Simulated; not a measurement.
# Ta4O10, r2SCAN: a self-consistent calculation at fixed positions

Program: an electronic-structure code (development build), plane waves with its own PAW datasets. The cell is strained, with displaced atoms. It was generated, and needn't be a real material.

## Input

Lengths are in Å, energies in eV and positions fractional. Keys for the starting density, mixing and convergence are left out.

```yaml
crystal:
  lattice:
    - [6.47466643, 2.27029916, -0.04419546]
    - [6.54269774, -2.44950282, -0.07783057]
    - [1.43780089, -0.05621379, -5.47560017]
  atoms:
    - { symbol: Ta, position: [0.3746521, 0.92253051, 0.72129566] }
    - { symbol: Ta, position: [0.11667163, 0.61574351, 0.76340402] }
    - { symbol: Ta, position: [0.60385096, 0.09611722, 0.28578631] }
    - { symbol: Ta, position: [0.87710334, 0.4030016, 0.24813058] }
    - { symbol: O, position: [0.06511255, 0.93339157, 0.76449024] }
    - { symbol: O, position: [0.89986817, 0.0882638, 0.26390155] }
    - { symbol: O, position: [0.44426688, 0.31534592, 0.01023856] }
    - { symbol: O, position: [0.68503486, 0.53084411, 0.50785971] }
    - { symbol: O, position: [0.53841409, 0.69849241, 0.00336766] }
    - { symbol: O, position: [0.35997324, 0.41692162, 0.5100775] }
    - { symbol: O, position: [0.72229412, 0.87869275, 0.64634386] }
    - { symbol: O, position: [0.11263792, 0.28361782, 0.84782927] }
    - { symbol: O, position: [0.27984821, 0.13674426, 0.3610403] }
    - { symbol: O, position: [0.9066702, 0.68811531, 0.12025891] }
kpoints:
  mp_grid: { grid: [4, 4, 4], shift: [0.0, 0.0, 0.0] }
magnetization:
  spin_polarized: false
scf:
  occupations: { method: fermi_dirac, width: 0.0287 }
  lower_state_search: "off"
hamiltonian:
  pseudopotentials: { kind: paw }
  xc: r2scan
basis:
  ecutwfc: 500
```

## Result

- Free energy: -45477.2939 eV per cell, -3248.3781 eV per atom (its zero depends on the PAW datasets)
- Energy extrapolated to zero smearing: -45477.2939 eV per cell
- Valence electrons: 112
- k-points at the start of the run: 36
- Spin: not polarised

Electrons near each atom are the smooth valence density's integral over a sphere (radii in Å: Ta 1.40, O 0.95). The spheres may overlap, only waves up to 11 Å⁻¹ are summed, and the values aren't ionic charges.

| Atom | Electrons |
|---|---|
| Ta 1 | 12.04 |
| Ta 2 | 12.03 |
| Ta 3 | 12.13 |
| Ta 4 | 12.39 |
| O 5 | 5.75 |
| O 6 | 5.74 |
| O 7 | 5.92 |
| O 8 | 6.04 |
| O 9 | 5.86 |
| O 10 | 5.93 |
| O 11 | 5.88 |
| O 12 | 5.83 |
| O 13 | 5.93 |
| O 14 | 5.81 |

Long-wave Fourier components of the smooth valence density, as its integral over the cell times exp(-iG·r), in electrons:

| h k l | d, Å | Re | Im |
|---|---|---|---|
| 1 1 0 | 6.278 | -13.8 | 0.90 |
| 0 0 1 | 5.462 | -2.57 | 1.10 |
| 1 1 1 | 4.791 | -0.64 | 0.85 |
| 0 1 0 | 4.452 | 1.24 | -2.86 |
| 1 0 0 | 4.383 | -0.21 | 0.12 |
| 1 1 -1 | 3.671 | -0.24 | -0.25 |
| 0 1 1 | 3.645 | -24.2 | 5.68 |
| 1 0 1 | 3.558 | 26.4 | -0.09 |
| 1 0 -1 | 3.293 | -15.8 | -3.29 |
| 0 1 -1 | 3.284 | 15.4 | 1.76 |
| 1 2 0 | 3.169 | 2.97 | 0.89 |
| 2 2 0 | 3.139 | -25.5 | 0.80 |
| 2 2 1 | 3.096 | -2.31 | -1.60 |
| 2 1 0 | 3.095 | 6.00 | 0.48 |

This state isn't known to be the ground state.
